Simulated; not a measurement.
# OH2, r2SCAN: a self-consistent calculation at fixed positions

Program: an electronic-structure code (development build), plane waves with its own PAW datasets. The system is an isolated atom, molecule or cluster in a periodic box.

## Input

Lengths are in Å, energies in eV and positions fractional. Keys for the starting density, mixing and convergence are left out.

```yaml
crystal:
  lattice:
    - [12.627916, 0.0, 0.0]
    - [0.0, 12.1291, 0.0]
    - [0.0, 0.0, 11.871318]
  atoms:
    - { symbol: O, position: [0.508432578, 0.514736709, 0.475967551] }
    - { symbol: H, position: [0.447450105, 0.534148294, 0.513288457] }
    - { symbol: H, position: [0.552549895, 0.465851706, 0.524032449] }
kpoints:
  mp_grid: { grid: [1, 1, 1], shift: [0.0, 0.0, 0.0] }
magnetization:
  spin_polarized: false
scf:
  occupations: { method: fixed }
  lower_state_search: "off"
hamiltonian:
  pseudopotentials: { kind: paw }
  xc: r2scan
basis:
  ecutwfc: 500
```

## Result

- Free energy: -600.2726 eV per cell, -200.0909 eV per atom (its zero depends on the PAW datasets)
- Valence electrons: 8
- k-points at the start of the run: 1
- Spin: not polarised

Electrons near each atom are the smooth valence density's integral over a sphere (radii in Å: O 0.95, H 0.66). The spheres may overlap, only waves up to 11 Å⁻¹ are summed, and the values aren't ionic charges.

| Atom | Electrons |
|---|---|
| O 1 | 6.00 |
| H 2 | 1.19 |
| H 3 | 0.98 |

Long-wave Fourier components of the smooth valence density, as its integral over the cell times exp(-iG·r), in electrons:

| h k l | d, Å | Re | Im |
|---|---|---|---|
| 1 0 0 | 12.628 | -7.76 | 0.35 |
| 0 1 0 | 12.129 | -7.75 | 0.60 |
| 0 0 1 | 11.871 | -7.71 | -0.82 |
| 1 1 0 | 8.748 | 7.54 | -0.92 |
| 1 -1 0 | 8.748 | 7.48 | 0.25 |
| 1 0 1 | 8.649 | 7.51 | 0.48 |
| 1 0 -1 | 8.649 | 7.44 | -1.15 |
| 0 1 1 | 8.484 | 7.56 | 0.22 |
| 0 1 -1 | 8.484 | 7.38 | -1.38 |
| 1 1 1 | 7.042 | -7.39 | 0.11 |
| 1 1 -1 | 7.042 | -7.15 | 1.66 |
| 1 -1 1 | 7.042 | -7.17 | -1.05 |
| 1 -1 -1 | 7.042 | -7.27 | 0.56 |
| 2 0 0 | 6.314 | 7.08 | -0.65 |

This state isn't known to be the ground state.
